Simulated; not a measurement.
# Ba2CaNO6, PBE: a self-consistent calculation at fixed positions

Program: an electronic-structure code (development build), plane waves with its own PAW datasets. The cell is a known structure type with other elements put in, at an estimated volume. It was generated, and needn't be a real material.

## Input

Lengths are in Å, energies in eV and positions fractional. Keys for the starting density, mixing and convergence are left out.

```yaml
crystal:
  lattice:
    - [0.0, 5.881814, 0.0]
    - [5.881814, 0.0, 0.0]
    - [2.940907, 2.940907, -4.161422]
  atoms:
    - { symbol: Ba, position: [0.75, 0.25, 0.5] }
    - { symbol: Ba, position: [0.25, 0.75, 0.5] }
    - { symbol: Ca, position: [0.0, 0.0, 0.0] }
    - { symbol: "N", position: [0.5, 0.5, 0.0] }
    - { symbol: O, position: [0.2733, 0.2733, 0.4534] }
    - { symbol: O, position: [0.7267, 0.7267, 0.5466] }
    - { symbol: O, position: [0.2793, 0.26188, 0.0] }
    - { symbol: O, position: [0.26188, 0.7207, 0.0] }
    - { symbol: O, position: [0.7207, 0.73812, 0.0] }
    - { symbol: O, position: [0.73812, 0.2793, 0.0] }
kpoints:
  mp_grid: { grid: [4, 4, 4], shift: [0.0, 0.0, 0.0] }
magnetization:
  spin_polarized: false
scf:
  occupations: { method: fermi_dirac }
  lower_state_search: "off"
hamiltonian:
  pseudopotentials: { kind: paw }
  xc: pbe
basis:
  ecutwfc: 420
```

## Result

- Free energy: -17499.2884 eV per cell, -1749.9288 eV per atom (its zero depends on the PAW datasets)
- Energy extrapolated to zero smearing: -17499.1120 eV per cell
- Valence electrons: 71
- k-points at the start of the run: 14
- Spin: not polarised

Electrons near each atom are the smooth valence density's integral over a sphere (radii in Å: Ba 1.40, Ca 1.40, N 1.02, O 0.95). The spheres may overlap, only waves up to 11 Å⁻¹ are summed, and the values aren't ionic charges.

| Atom | Electrons |
|---|---|
| Ba 1 | 7.36 |
| Ba 2 | 7.36 |
| Ca 3 | 8.83 |
| N 4 | 4.17 |
| O 5 | 5.45 |
| O 6 | 5.45 |
| O 7 | 5.45 |
| O 8 | 5.45 |
| O 9 | 5.45 |
| O 10 | 5.45 |

Long-wave Fourier components of the smooth valence density, as its integral over the cell times exp(-iG·r), in electrons:

| h k l | d, Å | Re | Im |
|---|---|---|---|
| 0 1 0 | 4.803 | -0.76 | 0.00 |
| 0 1 1 | 4.803 | -0.76 | 0.00 |
| 1 0 0 | 4.803 | -0.76 | 0.00 |
| 1 0 1 | 4.803 | -0.76 | 0.00 |
| 0 0 1 | 4.161 | 10.7 | 0.00 |
| 1 1 1 | 4.159 | 10.5 | 0.00 |
| 1 -1 0 | 4.159 | 10.5 | 0.00 |
| 1 1 0 | 2.942 | 6.87 | 0.00 |
| 1 1 2 | 2.942 | 6.87 | 0.00 |
| 1 -1 1 | 2.942 | 6.87 | 0.00 |
| 1 -1 -1 | 2.942 | 6.87 | 0.00 |
| 0 2 1 | 2.941 | 6.92 | 0.00 |
| 2 0 1 | 2.941 | 6.92 | 0.00 |
| 0 1 2 | 2.509 | 3.62 | 0.00 |

This state isn't known to be the ground state.
